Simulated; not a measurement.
# In2P6, r2SCAN: a self-consistent calculation at fixed positions

Program: an electronic-structure code (development build), plane waves with its own PAW datasets. The cell is a known structure type with other elements put in, at an estimated volume. It was generated, and needn't be a real material.

## Input

Lengths are in Å, energies in eV and positions fractional. Keys for the starting density, mixing and convergence are left out.

```yaml
crystal:
  lattice:
    - [2.862708, -5.109639, 0.0]
    - [0.0, 3.356738, -4.799559]
    - [3.128743, 5.109639, 0.0]
  atoms:
    - { symbol: In, position: [0.237, 0.763, 0.711] }
    - { symbol: In, position: [0.763, 0.237, 0.289] }
    - { symbol: P, position: [0.43, 0.0, 0.0] }
    - { symbol: P, position: [0.0, 0.43, 0.0] }
    - { symbol: P, position: [0.57, 0.57, 0.0] }
    - { symbol: P, position: [0.07, 0.5, 0.5] }
    - { symbol: P, position: [0.5, 0.07, 0.5] }
    - { symbol: P, position: [0.93, 0.93, 0.5] }
kpoints:
  mp_grid: { grid: [4, 4, 4], shift: [0.0, 0.0, 0.0] }
magnetization:
  spin_polarized: false
scf:
  occupations: { method: fermi_dirac }
  lower_state_search: "off"
hamiltonian:
  pseudopotentials: { kind: paw }
  xc: r2scan
basis:
  ecutwfc: 500
```

## Result

- Free energy: -15750.0777 eV per cell, -1968.7597 eV per atom (its zero depends on the PAW datasets)
- Energy extrapolated to zero smearing: -15749.9877 eV per cell
- Valence electrons: 56
- k-points at the start of the run: 13
- Spin: not polarised

Electrons near each atom are the smooth valence density's integral over a sphere (radii in Å: In 1.40, P 1.39). The spheres may overlap, only waves up to 11 Å⁻¹ are summed, and the values aren't ionic charges.

| Atom | Electrons |
|---|---|
| In 1 | 13.37 |
| In 2 | 13.37 |
| P 3 | 4.61 |
| P 4 | 4.61 |
| P 5 | 4.61 |
| P 6 | 5.31 |
| P 7 | 5.31 |
| P 8 | 5.31 |

Long-wave Fourier components of the smooth valence density, as its integral over the cell times exp(-iG·r), in electrons:

| h k l | d, Å | Re | Im |
|---|---|---|---|
| 0 0 1 | 4.946 | -5.07 | 0.00 |
| 0 1 0 | 4.800 | 1.67 | 0.00 |
| 1 0 0 | 4.800 | 1.67 | 0.00 |
| 1 -1 -1 | 4.800 | 1.67 | 0.00 |
| 0 1 1 | 4.187 | -23.3 | 0.00 |
| 1 0 -1 | 4.187 | -23.3 | 0.00 |
| 1 -1 0 | 4.187 | -23.3 | 0.00 |
| 1 0 1 | 2.994 | 11.4 | 0.00 |
| 1 -1 -2 | 2.994 | 11.4 | 0.00 |
| 0 1 -1 | 2.994 | 11.4 | 0.00 |
| 1 1 0 | 2.929 | 10.8 | 0.09 |
| 1 -2 -1 | 2.929 | 10.8 | 0.09 |
| 2 -1 -1 | 2.929 | 10.8 | -0.09 |
| 0 1 2 | 2.561 | 5.21 | 0.00 |

This state isn't known to be the ground state.
